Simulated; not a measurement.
# OsO2K2Cl4, a composed functional: a self-consistent calculation at fixed positions

Program: an electronic-structure code (development build), plane waves with its own PAW datasets. The cell matches entry 1010629 of the Crystallography Open Database, at 0.978 times its volume per atom.

## Input

Lengths are in Å, energies in eV and positions fractional. Keys for the starting density, mixing and convergence are left out.

```yaml
crystal:
  lattice:
    - [-3.46964338, 3.46964338, 4.34325888]
    - [3.46964338, -3.46964338, 4.34325888]
    - [3.46964338, 3.46964338, -4.34325888]
  atoms:
    - { symbol: Os, position: [0.0, 0.0, 0.0] }
    - { symbol: O, position: [0.212, 0.212, 0.0] }
    - { symbol: O, position: [0.788, 0.788, 0.0] }
    - { symbol: K, position: [0.75, 0.25, 0.5] }
    - { symbol: K, position: [0.25, 0.75, 0.5] }
    - { symbol: Cl, position: [0.23, 0.23, 0.46] }
    - { symbol: Cl, position: [0.23, 0.77, 0.0] }
    - { symbol: Cl, position: [0.77, 0.77, 0.54] }
    - { symbol: Cl, position: [0.77, 0.23, 0.0] }
kpoints:
  mp_grid: { grid: [4, 4, 4], shift: [0.0, 0.0, 0.0] }
magnetization:
  spin_polarized: false
scf:
  occupations: { method: methfessel_paxton, width: 0.0307 }
  lower_state_search: "off"
hamiltonian:
  pseudopotentials: { kind: paw }
  xc: { exchange: r2scan, correlation: pbesol }
basis:
  ecutwfc: 500
```

## Result

- Free energy: -19995.4403 eV per cell, -2221.7156 eV per atom (its zero depends on the PAW datasets)
- Energy extrapolated to zero smearing: -19995.4403 eV per cell
- Valence electrons: 74
- k-points at the start of the run: 13
- Spin: not polarised

Electrons near each atom are the smooth valence density's integral over a sphere (radii in Å: Os 1.40, O 0.95, K 1.40, Cl 1.28). The spheres may overlap, only waves up to 11 Å⁻¹ are summed, and the values aren't ionic charges.

| Atom | Electrons |
|---|---|
| Os 1 | 15.64 |
| O 2 | 5.59 |
| O 3 | 5.59 |
| K 4 | 7.81 |
| K 5 | 7.81 |
| Cl 6 | 6.38 |
| Cl 7 | 6.38 |
| Cl 8 | 6.38 |
| Cl 9 | 6.38 |

Long-wave Fourier components of the smooth valence density, as its integral over the cell times exp(-iG·r), in electrons:

| h k l | d, Å | Re | Im |
|---|---|---|---|
| 0 1 0 | 5.422 | 18.4 | 0.00 |
| 0 1 -1 | 5.422 | 18.4 | 0.00 |
| 1 0 0 | 5.422 | 18.4 | 0.00 |
| 1 0 -1 | 5.422 | 18.4 | 0.00 |
| 0 0 1 | 4.907 | 9.83 | 0.00 |
| 1 -1 0 | 4.907 | 9.83 | 0.00 |
| 1 1 -1 | 4.343 | 9.74 | 0.00 |
| 1 -1 1 | 3.470 | 14.7 | 0.00 |
| 1 -1 -1 | 3.470 | 14.7 | 0.00 |
| 0 2 -1 | 3.252 | 12.2 | 0.00 |
| 1 1 0 | 3.252 | 12.2 | 0.00 |
| 1 1 -2 | 3.252 | 12.2 | 0.00 |
| 2 0 -1 | 3.252 | 12.2 | 0.00 |
| 2 -1 0 | 2.922 | 8.94 | 0.00 |

This state isn't known to be the ground state.
